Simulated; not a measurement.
# O4K2F2S2, a composed functional: a self-consistent calculation at fixed positions

Program: an electronic-structure code (development build), plane waves with its own PAW datasets. The cell is strained, with displaced atoms. It was generated, and needn't be a real material.

## Input

Lengths are in Å, energies in eV and positions fractional. Keys for the starting density, mixing and convergence are left out.

```yaml
crystal:
  lattice:
    - [6.907122, -0.003296, 0.028126]
    - [-0.002681, 5.598793, -0.010227]
    - [-1.389404, -0.007341, 4.370847]
  atoms:
    - { symbol: O, position: [0.684746, 0.026386, 0.300664] }
    - { symbol: O, position: [0.309916, 0.532459, 0.658155] }
    - { symbol: O, position: [0.310663, 0.973928, 0.653579] }
    - { symbol: O, position: [0.69953, 0.442187, 0.312356] }
    - { symbol: K, position: [0.282466, 0.267868, 0.133248] }
    - { symbol: K, position: [0.714768, 0.75258, 0.848601] }
    - { symbol: F, position: [0.878911, 0.222715, 0.783005] }
    - { symbol: F, position: [0.122236, 0.732928, 0.245949] }
    - { symbol: S, position: [0.823432, 0.256171, 0.406314] }
    - { symbol: S, position: [0.180014, 0.750309, 0.587079] }
kpoints:
  mp_grid: { grid: [2, 2, 3], shift: [0, 0, 0] }
magnetization:
  spin_polarized: false
scf:
  occupations: { method: gaussian, width: 0.0116 }
hamiltonian:
  pseudopotentials: { kind: paw }
  xc: { preset: r2scan0, exx: 0.297 }
basis:
  ecutwfc: 500
```

## Result

The hybrid ran on the mesh above. Its free energy and density were then corrected to a 3×3×4 mesh, by adding the change that an r2SCAN run showed between the two meshes.

- Free energy: -8787.7352 eV per cell, -878.7735 eV per atom (its zero depends on the PAW datasets)
- Valence electrons: 68
- k-points at the start of the run: 8
- Spin: not polarised

Electrons near each atom are the smooth valence density's integral over a sphere (radii in Å: O 0.95, K 1.40, F 0.96, S 1.32). The spheres may overlap, only waves up to 11 Å⁻¹ are summed, and the values aren't ionic charges.

| Atom | Electrons |
|---|---|
| O 1 | 5.82 |
| O 2 | 5.95 |
| O 3 | 5.90 |
| O 4 | 6.17 |
| K 5 | 7.83 |
| K 6 | 7.83 |
| F 7 | 6.83 |
| F 8 | 6.96 |
| S 9 | 8.43 |
| S 10 | 8.63 |

Long-wave Fourier components of the smooth valence density, as its integral over the cell times exp(-iG·r), in electrons:

| h k l | d, Å | Re | Im |
|---|---|---|---|
| 1 0 0 | 6.591 | 2.18 | -0.07 |
| 0 1 0 | 5.599 | 0.03 | -0.82 |
| 0 0 1 | 4.376 | -6.35 | -0.84 |
| 1 0 -1 | 4.284 | -2.74 | 2.38 |
| 1 -1 0 | 4.271 | -6.84 | 2.04 |
| 1 1 0 | 4.263 | 6.32 | 2.03 |
| 0 1 -1 | 3.454 | 4.57 | -3.43 |
| 0 1 1 | 3.442 | -4.55 | 0.10 |
| 1 1 -1 | 3.406 | -21.5 | 0.30 |
| 1 -1 -1 | 3.398 | 21.8 | -1.32 |
| 2 0 0 | 3.296 | -26.5 | 0.17 |
| 1 0 1 | 3.228 | 2.90 | 2.17 |
| 2 0 -1 | 3.119 | 18.9 | -1.04 |
| 2 -1 0 | 2.843 | -14.3 | -0.01 |

This state isn't known to be the ground state.
